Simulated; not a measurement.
# In8Co2La2, PBE: a self-consistent calculation at fixed positions

Program: an electronic-structure code (development build), plane waves with its own PAW datasets. The cell is disordered. It was generated, and needn't be a real material.

## Input

Lengths are in Å, energies in eV and positions fractional. Keys for the starting density, mixing and convergence are left out.

```yaml
crystal:
  lattice:
    - [5.958606, 0.592949, -0.423057]
    - [0.499343, 6.916315, -0.687661]
    - [-0.5721, -0.737148, 7.34017]
  atoms:
    - { symbol: In, position: [0.78057, 0.73212, 0.373293] }
    - { symbol: In, position: [0.574407, 0.123038, 0.478984] }
    - { symbol: Co, position: [0.608179, 0.475395, 0.077624] }
    - { symbol: Co, position: [0.196224, 0.530999, 0.425882] }
    - { symbol: In, position: [0.304004, 0.232319, 0.16387] }
    - { symbol: In, position: [0.980796, 0.271881, 0.523096] }
    - { symbol: In, position: [0.337877, 0.848651, 0.228046] }
    - { symbol: In, position: [0.608115, 0.556057, 0.622313] }
    - { symbol: La, position: [0.128338, 0.618141, 0.844864] }
    - { symbol: La, position: [0.825364, 0.042319, 0.115003] }
    - { symbol: In, position: [0.42375, 0.190024, 0.817741] }
    - { symbol: In, position: [0.201432, 0.904649, 0.580838] }
kpoints:
  mp_grid: { grid: [3, 3, 3], shift: [0.5, 0.0, 0.0] }
magnetization:
  spin_polarized: false
scf:
  occupations: { method: fermi_dirac }
  lower_state_search: "off"
hamiltonian:
  pseudopotentials: { kind: paw }
  xc: pbe
basis:
  ecutwfc: 420
```

## Result

- Free energy: -67531.3906 eV per cell, -5627.6159 eV per atom (its zero depends on the PAW datasets)
- Energy extrapolated to zero smearing: -67531.2153 eV per cell
- Valence electrons: 160
- k-points at the start of the run: 14
- Spin: not polarised

Electrons near each atom are the smooth valence density's integral over a sphere (radii in Å: In 1.40, Co 1.39, La 1.40). The spheres may overlap, only waves up to 11 Å⁻¹ are summed, and the values aren't ionic charges.

| Atom | Electrons |
|---|---|
| In 1 | 11.65 |
| In 2 | 11.71 |
| Co 3 | 16.23 |
| Co 4 | 16.51 |
| In 5 | 11.66 |
| In 6 | 11.67 |
| In 7 | 11.69 |
| In 8 | 11.53 |
| La 9 | 8.27 |
| La 10 | 8.31 |
| In 11 | 11.67 |
| In 12 | 11.66 |

Long-wave Fourier components of the smooth valence density, as its integral over the cell times exp(-iG·r), in electrons:

| h k l | d, Å | Re | Im |
|---|---|---|---|
| 0 0 1 | 7.189 | -25.7 | -18.6 |
| 0 1 0 | 6.748 | -13.3 | -6.06 |
| 1 0 0 | 5.862 | -19.0 | -14.9 |
| 0 1 -1 | 5.431 | -6.08 | -6.82 |
| 1 0 -1 | 4.851 | -17.1 | 3.47 |
| 1 1 0 | 4.794 | 1.36 | 4.33 |
| 0 1 1 | 4.530 | 5.37 | -10.1 |
| 1 1 -1 | 4.495 | 8.79 | -2.47 |
| 1 0 1 | 4.288 | -13.9 | 8.04 |
| 1 -1 0 | 4.131 | 1.27 | -14.7 |
| 1 1 1 | 3.622 | 8.42 | 3.63 |
| 1 -1 1 | 3.616 | 26.6 | -20.0 |
| 0 0 2 | 3.595 | 17.6 | -12.0 |
| 1 -1 -1 | 3.548 | 6.11 | -11.6 |

This state isn't known to be the ground state.
